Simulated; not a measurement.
# PdTe2, a composed functional: a self-consistent calculation at fixed positions

Program: an electronic-structure code (development build), plane waves with its own PAW datasets. The cell is strained, with displaced atoms. It was generated, and needn't be a real material.

## Input

Lengths are in Å, energies in eV and positions fractional. Keys for the starting density, mixing and convergence are left out.

```yaml
crystal:
  lattice:
    - [2.038747, 3.544437, -0.006038]
    - [-2.045662, 3.548429, -0.003389]
    - [-0.003366, -0.006915, 5.187751]
  atoms:
    - { symbol: Pd, position: [0.000392, 0.979591, 0.021246], spin: 1.0 }
    - { symbol: Te, position: [0.328035, 0.307959, 0.249521] }
    - { symbol: Te, position: [0.659868, 0.661736, 0.727735] }
kpoints:
  mp_grid: { grid: [3, 3, 2], shift: [0, 0, 0] }
magnetization:
  spin_polarized: true
scf:
  occupations: { method: fermi_dirac }
hamiltonian:
  pseudopotentials: { kind: paw }
  xc:
    exchange: pbe
    correlation: pbe
    exx: { coeff: 0.317, omega: 0.309 }
basis:
  ecutwfc: 420
```

## Result

The hybrid ran on the mesh above. Its free energy and density were then corrected to a 5×5×4 mesh, by adding the change that a PBE run showed between the two meshes.

- Free energy: -20947.9950 eV per cell, -6982.6650 eV per atom (its zero depends on the PAW datasets)
- Valence electrons: 50
- k-points at the start of the run: 10
- Spin: collinear, with every site's spin moment under 0.01 μB

Electrons near each atom are the smooth valence density's integral over a sphere (radii in Å: Pd 1.40, Te 1.40). The spheres may overlap, only waves up to 11 Å⁻¹ are summed, and the values aren't ionic charges.

| Atom | Electrons |
|---|---|
| Pd 1 | 17.45 |
| Te 2 | 14.07 |
| Te 3 | 13.99 |

Long-wave Fourier components of the smooth valence density, as its integral over the cell times exp(-iG·r), in electrons:

| h k l | d, Å | Re | Im |
|---|---|---|---|
| 0 0 1 | 5.188 | 13.5 | -2.16 |
| 1 1 0 | 3.546 | 1.40 | 0.09 |
| 0 1 0 | 3.542 | 3.60 | 0.78 |
| 1 0 0 | 3.537 | 2.39 | -0.44 |
| 1 1 -1 | 2.931 | -3.46 | 2.03 |
| 0 1 -1 | 2.926 | 27.9 | 3.38 |
| 1 0 -1 | 2.925 | 27.7 | 0.96 |
| 0 1 1 | 2.925 | -4.15 | -2.68 |
| 1 1 1 | 2.924 | 26.9 | 3.11 |
| 1 0 1 | 2.919 | -3.70 | -3.20 |
| 0 0 2 | 2.594 | -6.11 | -5.01 |
| 1 1 -2 | 2.096 | 15.7 | 2.95 |
| 1 0 -2 | 2.094 | 12.4 | 1.57 |
| 0 1 -2 | 2.093 | 11.3 | 2.87 |

This state isn't known to be the ground state.
